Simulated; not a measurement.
# LiBa3Ge4, a composed functional: a self-consistent calculation at fixed positions

Program: an electronic-structure code (development build), plane waves with its own PAW datasets. The system is an isolated atom, molecule or cluster in a periodic box.

## Input

Lengths are in Å, energies in eV and positions fractional. Keys for the starting density, mixing and convergence are left out.

```yaml
crystal:
  lattice:
    - [16.359209, 0.0, 0.0]
    - [0.0, 16.359209, 0.0]
    - [0.0, 0.0, 16.359209]
  atoms:
    - { symbol: Li, position: [0.5, 0.5, 0.5] }
    - { symbol: Ba, position: [0.560520067, 0.38036196, 0.663668818] }
    - { symbol: Ge, position: [0.419130434, 0.5, 0.634643774] }
    - { symbol: Ba, position: [0.560520067, 0.61963804, 0.663668818] }
    - { symbol: Ge, position: [0.663774572, 0.5, 0.545279069] }
    - { symbol: Ge, position: [0.608548604, 0.61963804, 0.468302706] }
    - { symbol: Ge, position: [0.419130434, 0.73927608, 0.634643774] }
    - { symbol: Ba, position: [0.315875929, 0.38036196, 0.516254025] }
kpoints:
  mp_grid: { grid: [1, 1, 1], shift: [0.0, 0.0, 0.0] }
magnetization:
  spin_polarized: true
scf:
  occupations: { method: gaussian, width: 0.1964 }
hamiltonian:
  pseudopotentials: { kind: paw }
  xc:
    exchange: { pbe: { weight: 1.0, kappa: 0.981, mu: 0.2082 } }
    correlation: pbe
basis:
  ecutwfc: 420
```

## Result

- Free energy: -35188.9076 eV per cell, -4398.6134 eV per atom (its zero depends on the PAW datasets)
- Energy extrapolated to zero smearing: -35188.8842 eV per cell
- Valence electrons: 89
- k-points at the start of the run: 1
- Spin: collinear
- Total spin moment of the cell: about 2.9 μB

Electrons near each atom are the smooth valence density's integral over a sphere (radii in Å: Li 1.40, Ba 1.40, Ge 1.40). The spheres may overlap, only waves up to 11 Å⁻¹ are summed, and the values aren't ionic charges. The spin moments are the program's own, from other spheres that don't overlap.

| Atom | Electrons | Spin moment, μB |
|---|---|---|
| Li 1 | 2.66 | 0.01 |
| Ba 2 | 7.38 | 0.00 |
| Ge 3 | 12.75 | -0.07 |
| Ba 4 | 7.44 | 0.11 |
| Ge 5 | 12.75 | -0.05 |
| Ge 6 | 12.64 | 0.10 |
| Ge 7 | 12.47 | 1.03 |
| Ba 8 | 7.33 | 0.05 |

Long-wave Fourier components of the smooth valence density, as its integral over the cell times exp(-iG·r), in electrons:

| h k l | d, Å | Re | Im |
|---|---|---|---|
| 0 0 1 | 16.359 | -67.5 | 39.1 |
| 0 1 0 | 16.359 | -62.5 | 17.2 |
| 1 0 0 | 16.359 | -66.5 | 5.50 |
| 0 1 1 | 11.568 | 41.2 | -37.2 |
| 0 1 -1 | 11.568 | 56.7 | 12.6 |
| 1 0 1 | 11.568 | 52.2 | -38.9 |
| 1 0 -1 | 11.568 | 44.4 | 26.1 |
| 1 1 0 | 11.568 | 40.7 | -26.6 |
| 1 -1 0 | 11.568 | 50.1 | 6.92 |
| 1 1 1 | 9.445 | -20.3 | 47.6 |
| 1 1 -1 | 9.445 | -34.5 | -3.92 |
| 1 -1 1 | 9.445 | -47.7 | 11.7 |
| 1 -1 -1 | 9.445 | -33.4 | -17.8 |
| 0 0 2 | 8.180 | 23.3 | -45.0 |

This state isn't known to be the ground state.
